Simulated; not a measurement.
# N3O6CdCs, PBE with spin-orbit coupling: a self-consistent calculation at fixed positions

Program: an electronic-structure code (development build), plane waves with its own PAW datasets. The cell is strained, with displaced atoms. It was generated, and needn't be a real material.

## Input

Lengths are in Å, energies in eV and positions fractional. Keys for the starting density, mixing and convergence are left out.

```yaml
crystal:
  lattice:
    - [3.934052, 2.207764, 3.231761]
    - [-3.893042, 2.248212, 3.152507]
    - [0.055534, -4.415363, 3.163254]
  atoms:
    - { symbol: "N", position: [0.040237, 0.093978, 0.477083] }
    - { symbol: "N", position: [0.461319, 0.034819, 0.091561] }
    - { symbol: "N", position: [0.094047, 0.478862, 0.036407] }
    - { symbol: O, position: [0.846339, 0.039458, 0.604873] }
    - { symbol: O, position: [0.587424, 0.877588, 0.01512] }
    - { symbol: O, position: [0.000307, 0.643938, 0.862504] }
    - { symbol: Cd, position: [0.006739, 0.015371, 0.033804] }
    - { symbol: O, position: [0.25318, 0.063891, 0.589016] }
    - { symbol: O, position: [0.572085, 0.246352, 0.055086] }
    - { symbol: O, position: [0.097886, 0.545456, 0.255017] }
    - { symbol: Cs, position: [0.584298, 0.574837, 0.556071] }
kpoints:
  mp_grid: { grid: [3, 4, 4], shift: [0.0, 0.0, 0.5] }
magnetization:
  noncollinear: true
  spin_orbit: true
scf:
  occupations: { method: fermi_dirac, width: 0.0384 }
hamiltonian:
  pseudopotentials: { kind: paw_fr }
  xc: pbe
basis:
  ecutwfc: 420
```

## Result

- Free energy: -18479.3613 eV per cell, -1679.9419 eV per atom (its zero depends on the PAW datasets)
- Energy extrapolated to zero smearing: -18479.3613 eV per cell
- Valence electrons: 80
- k-points at the start of the run: 24
- Spin: spinor wavefunctions, with every site's spin moment under 0.01 μB

Electrons near each atom are the smooth valence density's integral over a sphere (radii in Å: N 1.02, O 0.95, Cd 1.40, Cs 1.40). The spheres may overlap, only waves up to 11 Å⁻¹ are summed, and the values aren't ionic charges.

| Atom | Electrons |
|---|---|
| N 1 | 5.53 |
| N 2 | 6.06 |
| N 3 | 5.56 |
| O 4 | 5.83 |
| O 5 | 6.12 |
| O 6 | 5.68 |
| Cd 7 | 18.53 |
| O 8 | 5.72 |
| O 9 | 5.81 |
| O 10 | 5.92 |
| Cs 11 | 6.70 |

Long-wave Fourier components of the smooth valence density, as its integral over the cell times exp(-iG·r), in electrons:

| h k l | d, Å | Re | Im |
|---|---|---|---|
| 1 0 0 | 5.548 | 18.8 | -1.00 |
| 0 1 0 | 5.491 | 20.9 | -2.14 |
| 0 0 1 | 5.430 | 19.6 | -2.82 |
| 1 0 1 | 3.926 | 3.91 | 0.56 |
| 1 -1 0 | 3.913 | 9.84 | 0.63 |
| 1 1 0 | 3.892 | 5.96 | 2.76 |
| 0 1 -1 | 3.872 | 12.5 | 0.18 |
| 0 1 1 | 3.850 | 6.13 | 2.46 |
| 1 0 -1 | 3.837 | 11.5 | 1.56 |
| 1 -1 1 | 3.205 | -1.70 | 3.77 |
| 1 1 1 | 3.182 | 1.54 | 11.9 |
| 1 1 -1 | 3.146 | -3.97 | 9.19 |
| 1 -1 -1 | 3.145 | -7.30 | -5.30 |
| 2 0 0 | 2.774 | 24.3 | -12.8 |

This state isn't known to be the ground state.
